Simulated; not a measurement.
# Dy2Co4, a composed functional: a self-consistent calculation at fixed positions

Program: an electronic-structure code (development build), plane waves with its own PAW datasets. The cell matches entry 1540854 of the Crystallography Open Database, at 1.048 times its volume per atom.

## Input

Lengths are in Å, energies in eV and positions fractional. Keys for the starting density, mixing and convergence are left out.

```yaml
crystal:
  lattice:
    - [0.0, 3.65210471, 3.65210471]
    - [3.65210471, 0.0, 3.65210471]
    - [3.65210471, 3.65210471, 0.0]
  atoms:
    - { symbol: Dy, position: [0.0, 0.0, 0.0] }
    - { symbol: Dy, position: [0.25, 0.25, 0.25] }
    - { symbol: Co, position: [0.625, 0.625, 0.625] }
    - { symbol: Co, position: [0.125, 0.625, 0.625] }
    - { symbol: Co, position: [0.625, 0.625, 0.125] }
    - { symbol: Co, position: [0.625, 0.125, 0.625] }
kpoints:
  mp_grid: { grid: [4, 4, 4], shift: [0.0, 0.0, 0.0] }
magnetization:
  spin_polarized: false
scf:
  occupations: { method: fermi_dirac }
  lower_state_search: "off"
hamiltonian:
  pseudopotentials: { kind: paw }
  xc: { exchange: { slater: 0.14, pbe: 0.86 }, correlation: lyp }
basis:
  ecutwfc: 420
```

## Result

- Free energy: -41559.7248 eV per cell, -6926.6208 eV per atom (its zero depends on the PAW datasets)
- Energy extrapolated to zero smearing: -41558.8751 eV per cell
- Valence electrons: 108
- k-points at the start of the run: 8
- Spin: not polarised

Electrons near each atom are the smooth valence density's integral over a sphere (radii in Å: Dy 1.40, Co 1.39). The spheres may overlap, only waves up to 11 Å⁻¹ are summed, and the values aren't ionic charges.

| Atom | Electrons |
|---|---|
| Dy 1 | 18.07 |
| Dy 2 | 18.07 |
| Co 3 | 16.67 |
| Co 4 | 16.67 |
| Co 5 | 16.67 |
| Co 6 | 16.67 |

Long-wave Fourier components of the smooth valence density, as its integral over the cell times exp(-iG·r), in electrons:

| h k l | d, Å | Re | Im |
|---|---|---|---|
| 0 1 0 | 4.217 | -5.07 | 5.07 |
| 1 0 0 | 4.217 | -5.07 | 5.07 |
| 1 1 1 | 4.217 | -5.07 | -5.07 |
| 0 0 1 | 4.217 | -5.07 | 5.07 |
| 0 1 -1 | 2.582 | 22.4 | 0.00 |
| 1 0 -1 | 2.582 | 22.4 | 0.00 |
| 1 1 2 | 2.582 | 22.4 | 0.00 |
| 1 2 1 | 2.582 | 22.4 | 0.00 |
| 1 -1 0 | 2.582 | 22.4 | 0.00 |
| 2 1 1 | 2.582 | 22.4 | 0.00 |
| 0 1 2 | 2.202 | 24.3 | 24.3 |
| 0 2 1 | 2.202 | 24.3 | 24.3 |
| 1 0 2 | 2.202 | 24.3 | 24.3 |
| 1 2 2 | 2.202 | 24.3 | -24.3 |

This state isn't known to be the ground state.
